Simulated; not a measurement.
# B3La3Pt6N, PBE: a self-consistent calculation at fixed positions

Program: an electronic-structure code (development build), plane waves with its own PAW datasets. The cell is a crystal's, with a point defect. It was generated, and needn't be a real material.

## Input

Lengths are in Å, energies in eV and positions fractional. Keys for the starting density, mixing and convergence are left out.

```yaml
crystal:
  lattice:
    - [5.644641, 0.002064, -0.001085]
    - [-2.820533, 4.896278, 0.000911]
    - [-0.001552, 0.000609, 8.079354]
  atoms:
    - { symbol: B, position: [0.517913, 0.028842, 0.489226] }
    - { symbol: B, position: [0.488528, 0.509732, 0.827427] }
    - { symbol: B, position: [0.987024, 0.469873, 0.18547] }
    - { symbol: La, position: [0.449151, 0.966487, 0.987418] }
    - { symbol: La, position: [0.49997, 0.50266, 0.322349] }
    - { symbol: La, position: [0.999588, 0.493771, 0.67239] }
    - { symbol: Pt, position: [0.13471, 0.301691, 0.0053] }
    - { symbol: Pt, position: [0.859115, 0.174408, 0.322313] }
    - { symbol: Pt, position: [0.675372, 0.837648, 0.657788] }
    - { symbol: Pt, position: [0.863889, 0.671997, 0.99971] }
    - { symbol: Pt, position: [0.144681, 0.837622, 0.328747] }
    - { symbol: Pt, position: [0.305222, 0.127619, 0.652281] }
    - { symbol: "N", position: [0.996926, 0.912663, 0.569488] }
kpoints:
  mp_grid: { grid: [4, 4, 3], shift: [0.0, 0.5, 0.5] }
magnetization:
  spin_polarized: false
scf:
  occupations: { method: fermi_dirac }
  lower_state_search: "off"
hamiltonian:
  pseudopotentials: { kind: paw }
  xc: pbe
basis:
  ecutwfc: 420
```

## Result

- Free energy: -94745.6287 eV per cell, -7288.1253 eV per atom (its zero depends on the PAW datasets)
- Energy extrapolated to zero smearing: -94745.5369 eV per cell
- Valence electrons: 155
- k-points at the start of the run: 24
- Spin: not polarised

Electrons near each atom are the smooth valence density's integral over a sphere (radii in Å: B 1.15, La 1.40, Pt 1.40, N 1.02). The spheres may overlap, only waves up to 11 Å⁻¹ are summed, and the values aren't ionic charges.

| Atom | Electrons |
|---|---|
| B 1 | 3.06 |
| B 2 | 2.81 |
| B 3 | 3.53 |
| La 4 | 8.26 |
| La 5 | 8.22 |
| La 6 | 8.29 |
| Pt 7 | 17.06 |
| Pt 8 | 17.33 |
| Pt 9 | 17.58 |
| Pt 10 | 17.04 |
| Pt 11 | 17.13 |
| Pt 12 | 17.83 |
| N 13 | 5.52 |

Long-wave Fourier components of the smooth valence density, as its integral over the cell times exp(-iG·r), in electrons:

| h k l | d, Å | Re | Im |
|---|---|---|---|
| 0 0 1 | 8.079 | -4.34 | -0.31 |
| 0 1 0 | 4.897 | 14.7 | 3.38 |
| 1 0 0 | 4.892 | 21.4 | -2.78 |
| 1 -1 0 | 4.889 | 9.85 | -4.13 |
| 0 1 1 | 4.188 | -25.5 | 1.73 |
| 0 1 -1 | 4.188 | -17.4 | -5.89 |
| 1 0 -1 | 4.185 | 8.19 | 14.7 |
| 1 0 1 | 4.184 | 8.80 | -16.7 |
| 1 -1 -1 | 4.184 | 0.68 | -11.7 |
| 1 -1 1 | 4.182 | 3.56 | 15.1 |
| 0 0 2 | 4.040 | 2.20 | -5.79 |
| 0 1 2 | 3.116 | -5.00 | -3.95 |
| 0 1 -2 | 3.116 | -7.27 | 5.97 |
| 1 0 -2 | 3.115 | 7.18 | -8.55 |

This state isn't known to be the ground state.
